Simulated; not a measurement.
# PbTiO3, a composed functional: a self-consistent calculation at fixed positions

Program: an electronic-structure code (development build), plane waves with its own PAW datasets. The cell matches entry 2107522 of the Crystallography Open Database, at 0.969 times its volume per atom.

## Input

Lengths are in Å, energies in eV and positions fractional. Keys for the starting density, mixing and convergence are left out.

```yaml
crystal:
  lattice:
    - [3.86317707, 0.0, 0.0]
    - [0.0, 3.86317707, 0.0]
    - [0.0, 0.0, 4.09708713]
  atoms:
    - { symbol: Pb, position: [0.0, 0.0, 0.0] }
    - { symbol: Ti, position: [0.5, 0.5, 0.5368] }
    - { symbol: O, position: [0.5, 0.5, 0.11] }
    - { symbol: O, position: [0.5, 0.0, 0.609] }
    - { symbol: O, position: [0.0, 0.5, 0.609] }
kpoints:
  mp_grid: { grid: [2, 2, 2], shift: [0, 0, 0] }
magnetization:
  spin_polarized: false
scf:
  occupations: { method: fermi_dirac, width: 0.0484 }
hamiltonian:
  pseudopotentials: { kind: paw }
  xc:
    exchange: pbe
    correlation: pbe
    exx: { coeff: 0.208, omega: 0.26 }
basis:
  ecutwfc: 420
```

## Result

The hybrid ran on the mesh above. Its free energy and density were then corrected to a 5×5×5 mesh, by adding the change that a PBE run showed between the two meshes.

- Free energy: -16114.4010 eV per cell, -3222.8802 eV per atom (its zero depends on the PAW datasets)
- Valence electrons: 44
- k-points at the start of the run: 6
- Spin: not polarised

Electrons near each atom are the smooth valence density's integral over a sphere (radii in Å: Pb 1.40, Ti 1.40, O 0.95). The spheres may overlap, only waves up to 11 Å⁻¹ are summed, and the values aren't ionic charges.

| Atom | Electrons |
|---|---|
| Pb 1 | 11.84 |
| Ti 2 | 12.18 |
| O 3 | 5.75 |
| O 4 | 5.77 |
| O 5 | 5.77 |

Long-wave Fourier components of the smooth valence density, as its integral over the cell times exp(-iG·r), in electrons:

| h k l | d, Å | Re | Im |
|---|---|---|---|
| 0 0 1 | 4.097 | -2.97 | 5.20 |
| 0 1 0 | 3.863 | -4.31 | 0.00 |
| 1 0 0 | 3.863 | -4.31 | 0.00 |
| 0 1 1 | 2.811 | 10.2 | 1.20 |
| 0 1 -1 | 2.811 | 10.2 | -1.20 |
| 1 0 1 | 2.811 | 10.2 | 1.20 |
| 1 0 -1 | 2.811 | 10.2 | -1.20 |
| 1 1 0 | 2.732 | 9.08 | 0.00 |
| 1 -1 0 | 2.732 | 9.08 | 0.00 |
| 1 1 1 | 2.273 | 8.23 | -5.61 |
| 1 1 -1 | 2.273 | 8.23 | 5.61 |
| 1 -1 1 | 2.273 | 8.23 | -5.61 |
| 1 -1 -1 | 2.273 | 8.23 | 5.61 |
| 0 0 2 | 2.049 | 10.7 | -11.5 |

This state isn't known to be the ground state.
